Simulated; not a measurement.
# CsBr, a composed functional: a self-consistent calculation at fixed positions

Program: an electronic-structure code (development build), plane waves with its own PAW datasets. The cell is a known structure type with other elements put in, at an estimated volume. It was generated, and needn't be a real material.

## Input

Lengths are in Å, energies in eV and positions fractional. Keys for the starting density, mixing and convergence are left out.

```yaml
crystal:
  lattice:
    - [0.0, 3.370539, 3.370539]
    - [3.370539, 0.0, 3.370539]
    - [3.370539, 3.370539, 0.0]
  atoms:
    - { symbol: Cs, position: [0.0, 0.0, 0.0] }
    - { symbol: Br, position: [0.5, 0.5, 0.5] }
kpoints:
  mp_grid: { grid: [3, 3, 3], shift: [0, 0, 0] }
magnetization:
  spin_polarized: false
scf:
  occupations: { method: fermi_dirac }
hamiltonian:
  pseudopotentials: { kind: paw }
  xc:
    exchange: pbe
    correlation: pbe
    exx: { coeff: 0.369, omega: 0.294 }
basis:
  ecutwfc: 420
```

## Result

The hybrid ran on the mesh above. Its free energy and density were then corrected to a 5×5×5 mesh, by adding the change that a PBE run showed between the two meshes.

- Free energy: -8467.4593 eV per cell, -4233.7297 eV per atom (its zero depends on the PAW datasets)
- Valence electrons: 16
- k-points at the start of the run: 4
- Spin: not polarised

Electrons near each atom are the smooth valence density's integral over a sphere (radii in Å: Cs 1.40, Br 1.40). The spheres may overlap, only waves up to 11 Å⁻¹ are summed, and the values aren't ionic charges.

| Atom | Electrons |
|---|---|
| Cs 1 | 6.73 |
| Br 2 | 6.18 |

Long-wave Fourier components of the smooth valence density, as its integral over the cell times exp(-iG·r), in electrons:

| h k l | d, Å | Re | Im |
|---|---|---|---|
| 1 1 1 | 3.892 | 0.27 | 0.00 |
| 0 0 1 | 3.892 | 0.27 | 0.00 |
| 0 1 0 | 3.892 | 0.27 | 0.00 |
| 1 0 0 | 3.892 | 0.27 | 0.00 |
| 0 1 1 | 3.370 | 7.31 | 0.00 |
| 1 0 1 | 3.370 | 7.31 | 0.00 |
| 1 1 0 | 3.370 | 7.31 | 0.00 |
| 1 2 1 | 2.383 | 3.16 | 0.00 |
| 2 1 1 | 2.383 | 3.16 | 0.00 |
| 0 1 -1 | 2.383 | 3.16 | 0.00 |
| 1 0 -1 | 2.383 | 3.16 | 0.00 |
| 1 1 2 | 2.383 | 3.16 | 0.00 |
| 1 -1 0 | 2.383 | 3.16 | 0.00 |
| 0 2 1 | 2.033 | -0.08 | 0.00 |

This state isn't known to be the ground state.
